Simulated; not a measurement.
# Ru6In2Cr2O2Br2, r2SCAN: a self-consistent calculation at fixed positions

Program: an electronic-structure code (development build), plane waves with its own PAW datasets. The cell is a stack of two films. It was generated, and needn't be a real material.

## Input

Lengths are in Å, energies in eV and positions fractional. Keys for the starting density, mixing and convergence are left out.

```yaml
crystal:
  lattice:
    - [3.874936, 0.007364, 0.009493]
    - [0.006782, 3.599455, 0.013155]
    - [0.039857, 0.059973, 16.255954]
  atoms:
    - { symbol: Ru, position: [0.12096, 0.940481, 0.059294] }
    - { symbol: Ru, position: [0.123188, 0.924743, 0.322039] }
    - { symbol: Ru, position: [0.651558, 0.933018, 0.194151] }
    - { symbol: Ru, position: [0.651769, 0.930805, 0.450565] }
    - { symbol: In, position: [0.638257, 0.463671, 0.064113] }
    - { symbol: In, position: [0.620476, 0.432623, 0.320589] }
    - { symbol: Ru, position: [0.15022, 0.442288, 0.195022] }
    - { symbol: Ru, position: [0.129583, 0.424873, 0.447313] }
    - { symbol: Cr, position: [0.82146, 0.014839, 0.809271] }
    - { symbol: Cr, position: [0.33569, 0.491087, 0.707203] }
    - { symbol: O, position: [0.821461, 0.512551, 0.744532] }
    - { symbol: O, position: [0.310271, 0.978996, 0.776735] }
    - { symbol: Br, position: [0.827184, 0.470999, 0.909047] }
    - { symbol: Br, position: [0.320831, 4.0e-06, 0.614692] }
kpoints:
  mp_grid: { grid: [5, 5, 2], shift: [0.0, 0.0, 0.5] }
magnetization:
  spin_polarized: false
scf:
  occupations: { method: fermi_dirac }
  lower_state_search: "off"
hamiltonian:
  pseudopotentials: { kind: paw }
  xc: r2scan
basis:
  ecutwfc: 500
```

## Result

- Free energy: -60049.0839 eV per cell, -4289.2203 eV per atom (its zero depends on the PAW datasets)
- Energy extrapolated to zero smearing: -60048.7031 eV per cell
- Valence electrons: 176
- k-points at the start of the run: 25
- Spin: not polarised

Electrons near each atom are the smooth valence density's integral over a sphere (radii in Å: Ru 1.40, In 1.40, Cr 1.40, O 0.95, Br 1.40). The spheres may overlap, only waves up to 11 Å⁻¹ are summed, and the values aren't ionic charges.

| Atom | Electrons |
|---|---|
| Ru 1 | 15.17 |
| Ru 2 | 15.38 |
| Ru 3 | 15.30 |
| Ru 4 | 15.10 |
| In 5 | 11.86 |
| In 6 | 12.00 |
| Ru 7 | 15.27 |
| Ru 8 | 15.12 |
| Cr 9 | 13.68 |
| Cr 10 | 13.68 |
| O 11 | 5.71 |
| O 12 | 5.70 |
| Br 13 | 6.29 |
| Br 14 | 6.27 |

Long-wave Fourier components of the smooth valence density, as its integral over the cell times exp(-iG·r), in electrons:

| h k l | d, Å | Re | Im |
|---|---|---|---|
| 0 0 1 | 16.256 | -2.34 | -29.7 |
| 0 0 2 | 8.128 | -25.3 | 4.12 |
| 0 0 3 | 5.418 | -7.50 | -39.8 |
| 0 0 4 | 4.064 | 14.8 | 2.66 |
| 1 0 0 | 3.875 | 5.24 | -1.63 |
| 1 0 1 | 3.773 | 4.80 | 5.69 |
| 1 0 -1 | 3.765 | 7.28 | 12.9 |
| 0 1 0 | 3.599 | 3.83 | 2.67 |
| 0 1 1 | 3.520 | 5.49 | -0.64 |
| 0 1 -1 | 3.509 | -0.84 | 3.00 |
| 1 0 2 | 3.504 | -11.1 | 11.5 |
| 1 0 -2 | 3.491 | 17.2 | -6.23 |
| 0 1 2 | 3.300 | 3.38 | 7.84 |
| 0 1 -2 | 3.282 | 0.14 | -7.71 |

This state isn't known to be the ground state.
